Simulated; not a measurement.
# Sb2Mn2, a composed functional: a self-consistent calculation at fixed positions

Program: an electronic-structure code (development build), plane waves with its own PAW datasets. The cell is strained, with displaced atoms. It was generated, and needn't be a real material.

## Input

Lengths are in Å, energies in eV and positions fractional. Keys for the starting density, mixing and convergence are left out.

```yaml
crystal:
  lattice:
    - [2.078922, 3.618221, -0.031789]
    - [-2.073992, 3.615374, -0.034246]
    - [0.003451, -0.053542, 5.848644]
  atoms:
    - { symbol: Sb, position: [0.303319, 0.354038, 0.243508] }
    - { symbol: Sb, position: [0.642722, 0.667716, 0.750868] }
    - { symbol: Mn, position: [0.022448, 0.008297, 0.006572] }
    - { symbol: Mn, position: [0.011576, 0.000742, 0.496343] }
kpoints:
  mp_grid: { grid: [5, 5, 3], shift: [0.5, 0.5, 0.5] }
magnetization:
  spin_polarized: false
scf:
  occupations: { method: gaussian, width: 0.2741 }
  lower_state_search: "off"
hamiltonian:
  pseudopotentials: { kind: paw }
  xc: { exchange: r2scan, correlation: pbe }
basis:
  ecutwfc: 500
```

## Result

- Free energy: -20800.9634 eV per cell, -5200.2408 eV per atom (its zero depends on the PAW datasets)
- Energy extrapolated to zero smearing: -20800.7881 eV per cell
- Valence electrons: 60
- k-points at the start of the run: 38
- Spin: not polarised

Electrons near each atom are the smooth valence density's integral over a sphere (radii in Å: Sb 1.40, Mn 1.40). The spheres may overlap, only waves up to 11 Å⁻¹ are summed, and the values aren't ionic charges.

| Atom | Electrons |
|---|---|
| Sb 1 | 13.10 |
| Sb 2 | 13.08 |
| Mn 3 | 14.30 |
| Mn 4 | 14.24 |

Long-wave Fourier components of the smooth valence density, as its integral over the cell times exp(-iG·r), in electrons:

| h k l | d, Å | Re | Im |
|---|---|---|---|
| 0 0 1 | 5.848 | 0.58 | -0.86 |
| 1 1 0 | 3.616 | 13.4 | -4.09 |
| 1 0 0 | 3.604 | 13.1 | -4.16 |
| 0 1 0 | 3.599 | 11.7 | 0.12 |
| 1 1 -1 | 3.101 | -16.3 | -1.92 |
| 0 1 -1 | 3.079 | 14.8 | -1.10 |
| 1 0 -1 | 3.079 | 15.4 | 2.32 |
| 1 0 1 | 3.057 | -15.8 | -4.37 |
| 0 1 1 | 3.051 | -15.2 | -0.43 |
| 1 1 1 | 3.051 | 15.3 | -0.03 |
| 0 0 2 | 2.924 | 3.02 | -1.00 |
| 1 1 -2 | 2.294 | 22.6 | -1.66 |
| 0 1 -2 | 2.281 | 24.9 | -0.98 |
| 1 0 -2 | 2.280 | 23.9 | -0.58 |

This state isn't known to be the ground state.
